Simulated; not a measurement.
# Br6Cr2Cs2, BLYP +U: a self-consistent calculation at fixed positions

Program: an electronic-structure code (development build), plane waves with its own PAW datasets. The cell is disordered. It was generated, and needn't be a real material.

## Input

Lengths are in Å, energies in eV and positions fractional. Keys for the starting density, mixing and convergence are left out.

```yaml
crystal:
  lattice:
    - [7.056876, 0.411886, 0.634221]
    - [-0.48894, 6.938004, 0.544273]
    - [-0.532047, -0.197779, 7.1336]
  atoms:
    - { symbol: Br, position: [0.172109, 0.934902, 0.829309] }
    - { symbol: Br, position: [0.915564, 0.183265, 0.603247] }
    - { symbol: Br, position: [0.477107, 0.331669, 0.325297] }
    - { symbol: Br, position: [0.906196, 0.169829, 0.002013] }
    - { symbol: Br, position: [0.75882, 0.553284, 0.597322] }
    - { symbol: Br, position: [0.831979, 0.739692, 0.928901] }
    - { symbol: Cr, position: [0.618518, 0.933731, 0.463649] }
    - { symbol: Cr, position: [0.531039, 0.996961, 0.044345] }
    - { symbol: Cs, position: [0.311328, 0.437269, 0.819044] }
    - { symbol: Cs, position: [0.12316, 0.81025, 0.333131] }
kpoints:
  mp_grid: { grid: [3, 3, 3], shift: [0.0, 0.0, 0.5] }
magnetization:
  spin_polarized: false
scf:
  occupations: { method: fermi_dirac }
  lower_state_search: "off"
hamiltonian:
  pseudopotentials: { kind: paw }
  xc: blyp
  hubbard:
    projectors: all-electron-ortho-atomic
    sites: [{ species: Cr, l: d, u_eff: 2.86 }]
basis:
  ecutwfc: 420
```

## Result

- Free energy: -34911.0020 eV per cell, -3491.1002 eV per atom (its zero depends on the PAW datasets)
- Energy extrapolated to zero smearing: -34910.8739 eV per cell
- Valence electrons: 88
- k-points at the start of the run: 14
- Spin: not polarised

Electrons near each atom are the smooth valence density's integral over a sphere (radii in Å: Br 1.40, Cr 1.40, Cs 1.40). The spheres may overlap, only waves up to 11 Å⁻¹ are summed, and the values aren't ionic charges.

| Atom | Electrons |
|---|---|
| Br 1 | 6.08 |
| Br 2 | 6.06 |
| Br 3 | 5.99 |
| Br 4 | 6.05 |
| Br 5 | 6.01 |
| Br 6 | 6.03 |
| Cr 7 | 12.58 |
| Cr 8 | 12.57 |
| Cs 9 | 6.68 |
| Cs 10 | 6.68 |

Eigenvalues of the Hubbard occupation matrices (for one spin):

- Cr 7 3d: 0.03 0.08 0.29 0.99 0.99
- Cr 8 3d: 0.05 0.12 0.23 0.97 0.99

Long-wave Fourier components of the smooth valence density, as its integral over the cell times exp(-iG·r), in electrons:

| h k l | d, Å | Re | Im |
|---|---|---|---|
| 0 0 1 | 7.144 | 1.17 | 3.33 |
| 1 0 0 | 7.096 | -8.98 | 11.2 |
| 0 1 0 | 6.966 | 22.2 | 3.47 |
| 0 1 1 | 5.132 | 6.89 | -10.1 |
| 1 0 1 | 5.070 | 1.49 | 3.18 |
| 1 0 -1 | 5.000 | -0.21 | -17.0 |
| 1 -1 0 | 4.985 | -5.92 | 5.30 |
| 1 1 0 | 4.957 | -9.33 | 7.44 |
| 0 1 -1 | 4.854 | 3.88 | 5.12 |
| 1 1 1 | 4.170 | 5.16 | 3.85 |
| 1 -1 -1 | 4.147 | -0.08 | -10.7 |
| 1 -1 1 | 4.032 | -4.81 | 6.13 |
| 1 1 -1 | 3.982 | -10.1 | -1.48 |
| 0 0 2 | 3.572 | 17.4 | 7.52 |

A later search on this cell and these settings reached a state 2.3 meV per atom lower, so the state above isn't the ground state.
